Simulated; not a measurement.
# AlRu, r2SCAN: a self-consistent calculation at fixed positions

Program: an electronic-structure code (development build), plane waves with its own PAW datasets. The cell is a known structure type with other elements put in, at an estimated volume. It was generated, and needn't be a real material.

## Input

Lengths are in Å, energies in eV and positions fractional. Keys for the starting density, mixing and convergence are left out.

```yaml
crystal:
  lattice:
    - [2.977004, 0.0, 0.0]
    - [0.0, 2.977004, 0.0]
    - [0.0, 0.0, 2.977004]
  atoms:
    - { symbol: Al, position: [0.0, 0.0, 0.0] }
    - { symbol: Ru, position: [0.5, 0.5, 0.5] }
kpoints:
  mp_grid: { grid: [6, 6, 6], shift: [0.0, 0.0, 0.0] }
magnetization:
  spin_polarized: false
scf:
  occupations: { method: tetrahedron }
  lower_state_search: "off"
hamiltonian:
  pseudopotentials: { kind: paw }
  xc: r2scan
basis:
  ecutwfc: 500
```

## Result

- Free energy: -6432.5599 eV per cell, -3216.2800 eV per atom (its zero depends on the PAW datasets)
- Valence electrons: 19
- k-points at the start of the run: 20
- Spin: not polarised

Electrons near each atom are the smooth valence density's integral over a sphere (radii in Å: Al 1.40, Ru 1.40). The spheres may overlap, only waves up to 11 Å⁻¹ are summed, and the values aren't ionic charges.

| Atom | Electrons |
|---|---|
| Al 1 | 2.69 |
| Ru 2 | 15.44 |

Long-wave Fourier components of the smooth valence density, as its integral over the cell times exp(-iG·r), in electrons:

| h k l | d, Å | Re | Im |
|---|---|---|---|
| 0 0 1 | 2.977 | -9.12 | 0.00 |
| 0 1 0 | 2.977 | -9.12 | 0.00 |
| 1 0 0 | 2.977 | -9.12 | 0.00 |
| 0 1 1 | 2.105 | 6.13 | 0.00 |
| 0 1 -1 | 2.105 | 6.13 | 0.00 |
| 1 0 1 | 2.105 | 6.13 | 0.00 |
| 1 0 -1 | 2.105 | 6.13 | 0.00 |
| 1 1 0 | 2.105 | 6.13 | 0.00 |
| 1 -1 0 | 2.105 | 6.13 | 0.00 |
| 1 1 1 | 1.719 | -4.51 | 0.00 |
| 1 1 -1 | 1.719 | -4.51 | 0.00 |
| 1 -1 1 | 1.719 | -4.51 | 0.00 |
| 1 -1 -1 | 1.719 | -4.51 | 0.00 |
| 0 0 2 | 1.488 | 2.86 | 0.00 |

This state isn't known to be the ground state.
